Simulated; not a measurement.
# Mn3ZnNO3AgZr, a composed functional: a self-consistent calculation at fixed positions

Program: an electronic-structure code (development build), plane waves with its own PAW datasets. The cell is a stack of two films. It was generated, and needn't be a real material.

## Input

Lengths are in Å, energies in eV and positions fractional. Keys for the starting density, mixing and convergence are left out.

```yaml
crystal:
  lattice:
    - [3.957812, -0.042123, 0.102314]
    - [0.042123, -3.768367, -0.072823]
    - [0.228368, 0.162542, 8.29454]
  atoms:
    - { symbol: Mn, position: [0.598741, 0.30281, 0.142153], spin: 4.5 }
    - { symbol: Mn, position: [0.091582, 0.741483, 0.130865], spin: -4.5 }
    - { symbol: Mn, position: [0.556969, 0.734827, 0.346715], spin: 4.5 }
    - { symbol: Zn, position: [0.058256, 0.255117, 0.356674] }
    - { symbol: "N", position: [0.580538, 0.740313, 0.143601] }
    - { symbol: O, position: [0.804622, 0.563411, 0.848795] }
    - { symbol: O, position: [0.311767, 0.626561, 0.657526] }
    - { symbol: O, position: [0.302513, 0.103539, 0.839545] }
    - { symbol: Ag, position: [0.277094, 0.606807, 0.849781] }
    - { symbol: Zr, position: [0.778535, 0.086585, 0.655289] }
kpoints:
  mp_grid: { grid: [5, 5, 2], shift: [0.5, 0.5, 0.0] }
magnetization:
  spin_polarized: true
scf:
  occupations: { method: fermi_dirac }
hamiltonian:
  pseudopotentials: { kind: paw }
  xc: { exchange: r2scan, correlation: pbe }
basis:
  ecutwfc: 500
```

## Result

- Free energy: -28915.5750 eV per cell, -2891.5575 eV per atom (its zero depends on the PAW datasets)
- Energy extrapolated to zero smearing: -28915.5203 eV per cell
- Valence electrons: 111
- k-points at the start of the run: 26
- Spin: collinear
- Total spin moment of the cell: about -3.4 μB

Electrons near each atom are the smooth valence density's integral over a sphere (radii in Å: Mn 1.40, Zn 1.40, N 1.02, O 0.95, Ag 1.40, Zr 1.40). The spheres may overlap, only waves up to 11 Å⁻¹ are summed, and the values aren't ionic charges. The spin moments are the program's own, from other spheres that don't overlap.

| Atom | Electrons | Spin moment, μB |
|---|---|---|
| Mn 1 | 15.42 | 2.58 |
| Mn 2 | 14.87 | -3.10 |
| Mn 3 | 15.17 | -2.63 |
| Zn 4 | 11.51 | 0.06 |
| N 5 | 5.56 | 0.02 |
| O 6 | 5.76 | 0.01 |
| O 7 | 5.99 | 0.07 |
| O 8 | 5.83 | 0.00 |
| Ag 9 | 20.32 | 0.04 |
| Zr 10 | 9.62 | 0.01 |

Long-wave Fourier components of the smooth valence density, as its integral over the cell times exp(-iG·r), in electrons:

| h k l | d, Å | Re | Im |
|---|---|---|---|
| 0 0 1 | 8.281 | 14.1 | -8.00 |
| 0 0 2 | 4.141 | -24.4 | 4.95 |
| 1 0 0 | 3.953 | -8.37 | -8.66 |
| 0 1 0 | 3.765 | -15.3 | 14.3 |
| 1 0 1 | 3.644 | 10.6 | -6.09 |
| 1 0 -1 | 3.495 | -13.7 | -10.6 |
| 0 1 -1 | 3.480 | -9.35 | 9.74 |
| 0 1 1 | 3.377 | -11.2 | 4.64 |
| 1 0 2 | 2.939 | 18.6 | 1.75 |
| 0 1 -2 | 2.843 | 6.89 | 5.24 |
| 1 0 -2 | 2.785 | -8.93 | 2.02 |
| 0 0 3 | 2.760 | -12.9 | -10.5 |
| 1 1 0 | 2.759 | 15.6 | 2.26 |
| 0 1 2 | 2.732 | 0.01 | -10.7 |

This state isn't known to be the ground state.
